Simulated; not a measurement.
# Li2Yb2O4, r2SCAN +U: a self-consistent calculation at fixed positions

Program: an electronic-structure code (development build), plane waves with its own PAW datasets. The cell is a known structure type with other elements put in, at an estimated volume. It was generated, and needn't be a real material.

## Input

Lengths are in Å, energies in eV and positions fractional. Keys for the starting density, mixing and convergence are left out.

```yaml
crystal:
  lattice:
    - [1.55612646, 2.69528962, 0.0]
    - [-1.55612646, 2.69528962, 0.0]
    - [0.0, 0.0, 11.14380473]
  atoms:
    - { symbol: Li, position: [0.0, 0.0, 0.0] }
    - { symbol: Li, position: [0.0, 0.0, 0.5] }
    - { symbol: Yb, position: [0.3333, 0.3334, 0.75], spin: 1.0 }
    - { symbol: Yb, position: [0.6666, 0.6667, 0.25], spin: 1.0 }
    - { symbol: O, position: [0.3333, 0.3334, 0.1285] }
    - { symbol: O, position: [0.6666, 0.6667, 0.6285] }
    - { symbol: O, position: [0.3333, 0.3334, 0.3715] }
    - { symbol: O, position: [0.6667, 0.6667, 0.8715] }
kpoints:
  mp_grid: { grid: [7, 7, 2], shift: [0.0, 0.0, 0.5] }
magnetization:
  spin_polarized: true
scf:
  occupations: { method: fermi_dirac }
hamiltonian:
  pseudopotentials: { kind: paw }
  xc: r2scan
  hubbard:
    projectors: all-electron-ortho-atomic
    sites: [{ species: Yb, l: f, u_eff: 7.2 }]
basis:
  ecutwfc: 500
```

## Result

- Free energy: -30306.5618 eV per cell, -3788.3202 eV per atom (its zero depends on the PAW datasets)
- Energy extrapolated to zero smearing: -30306.5618 eV per cell
- Valence electrons: 78
- k-points at the start of the run: 49
- Spin: collinear
- Total spin moment of the cell: about 2.0 μB

Electrons near each atom are the smooth valence density's integral over a sphere (radii in Å: Li 1.40, Yb 1.40, O 0.95). The spheres may overlap, only waves up to 11 Å⁻¹ are summed, and the values aren't ionic charges. The spin moments are the program's own, from other spheres that don't overlap.

| Atom | Electrons | Spin moment, μB |
|---|---|---|
| Li 1 | 2.76 | 0.00 |
| Li 2 | 2.76 | 0.00 |
| Yb 3 | 22.28 | 0.99 |
| Yb 4 | 22.28 | 0.99 |
| O 5 | 5.73 | 0.00 |
| O 6 | 5.73 | 0.00 |
| O 7 | 5.73 | 0.00 |
| O 8 | 5.73 | 0.00 |

Long-wave Fourier components of the smooth valence density, as its integral over the cell times exp(-iG·r), in electrons:

| h k l | d, Å | Re | Im |
|---|---|---|---|
| 0 0 2 | 5.572 | -37.7 | 0.00 |
| 0 0 4 | 2.786 | 17.3 | 0.00 |
| 0 1 0 | 2.695 | -20.3 | 0.01 |
| 1 0 0 | 2.695 | -20.3 | 0.00 |
| 1 1 0 | 2.695 | -20.3 | 0.00 |
| 0 1 1 | 2.620 | 15.4 | 0.00 |
| 0 1 -1 | 2.620 | -15.4 | 0.00 |
| 1 0 1 | 2.620 | 15.4 | 0.00 |
| 1 0 -1 | 2.620 | -15.4 | 0.01 |
| 1 1 1 | 2.620 | -15.4 | 0.01 |
| 1 1 -1 | 2.620 | 15.4 | -0.01 |
| 0 1 2 | 2.426 | 17.9 | 0.00 |
| 0 1 -2 | 2.426 | 17.9 | 0.00 |
| 1 0 2 | 2.426 | 17.9 | 0.00 |

This state isn't known to be the ground state.
